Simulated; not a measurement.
# AlCu2Mn, r2SCAN0: a self-consistent calculation at fixed positions

Program: an electronic-structure code (development build), plane waves with its own PAW datasets. The cell is strained, with displaced atoms. It was generated, and needn't be a real material.

## Input

Lengths are in Å, energies in eV and positions fractional. Keys for the starting density, mixing and convergence are left out.

```yaml
crystal:
  lattice:
    - [0.021024, 3.001071, 3.008565]
    - [2.998508, 0.029186, 3.000403]
    - [3.014652, 3.009053, 0.013042]
  atoms:
    - { symbol: Al, position: [0.985929, 0.978217, 0.994686] }
    - { symbol: Cu, position: [0.263269, 0.248821, 0.251003], spin: 0.7 }
    - { symbol: Cu, position: [0.774281, 0.73623, 0.743407], spin: 0.7 }
    - { symbol: Mn, position: [0.482196, 0.51811, 0.508722], spin: 3.15 }
  symmetry: { detect: false, time_reversal: true }
kpoints:
  mp_grid: { grid: [3, 3, 3], shift: [0, 0, 0] }
magnetization:
  spin_polarized: true
scf:
  occupations: { method: gaussian, width: 0.2504 }
hamiltonian:
  pseudopotentials: { kind: paw }
  xc: r2scan0
basis:
  ecutwfc: 500
```

## Result

- Free energy: -17701.7084 eV per cell, -4425.4271 eV per atom (its zero depends on the PAW datasets)
- Energy extrapolated to zero smearing: -17701.7081 eV per cell
- Valence electrons: 56
- k-points at the start of the run: 14
- Spin: collinear
- Total spin moment of the cell: about 4.6 μB

Electrons near each atom are the smooth valence density's integral over a sphere (radii in Å: Al 1.40, Cu 1.40, Mn 1.40). The spheres may overlap, only waves up to 11 Å⁻¹ are summed, and the values aren't ionic charges. The spin moments are the program's own, from other spheres that don't overlap.

| Atom | Electrons | Spin moment, μB |
|---|---|---|
| Al 1 | 2.31 | -0.03 |
| Cu 2 | 18.87 | 0.06 |
| Cu 3 | 18.86 | 0.06 |
| Mn 4 | 14.30 | 4.20 |

Long-wave Fourier components of the smooth valence density, as its integral over the cell times exp(-iG·r), in electrons:

| h k l | d, Å | Re | Im |
|---|---|---|---|
| 1 1 1 | 3.482 | -9.46 | 0.82 |
| 0 0 1 | 3.462 | -11.1 | 0.63 |
| 1 0 0 | 3.450 | -9.17 | -1.30 |
| 0 1 0 | 3.438 | -11.5 | 1.33 |
| 1 1 0 | 2.998 | -18.4 | 2.20 |
| 0 1 1 | 2.996 | -18.5 | -3.55 |
| 1 0 1 | 2.990 | -18.3 | 3.61 |
| 1 1 2 | 2.130 | 31.6 | -1.78 |
| 2 1 1 | 2.125 | 31.3 | -3.67 |
| 1 2 1 | 2.121 | 31.5 | -1.55 |
| 1 0 -1 | 2.118 | 31.2 | -1.91 |
| 0 1 -1 | 2.110 | 31.5 | 0.22 |
| 1 -1 0 | 2.103 | 30.8 | -2.12 |
| 1 2 2 | 1.815 | -8.73 | 1.44 |

This state isn't known to be the ground state.
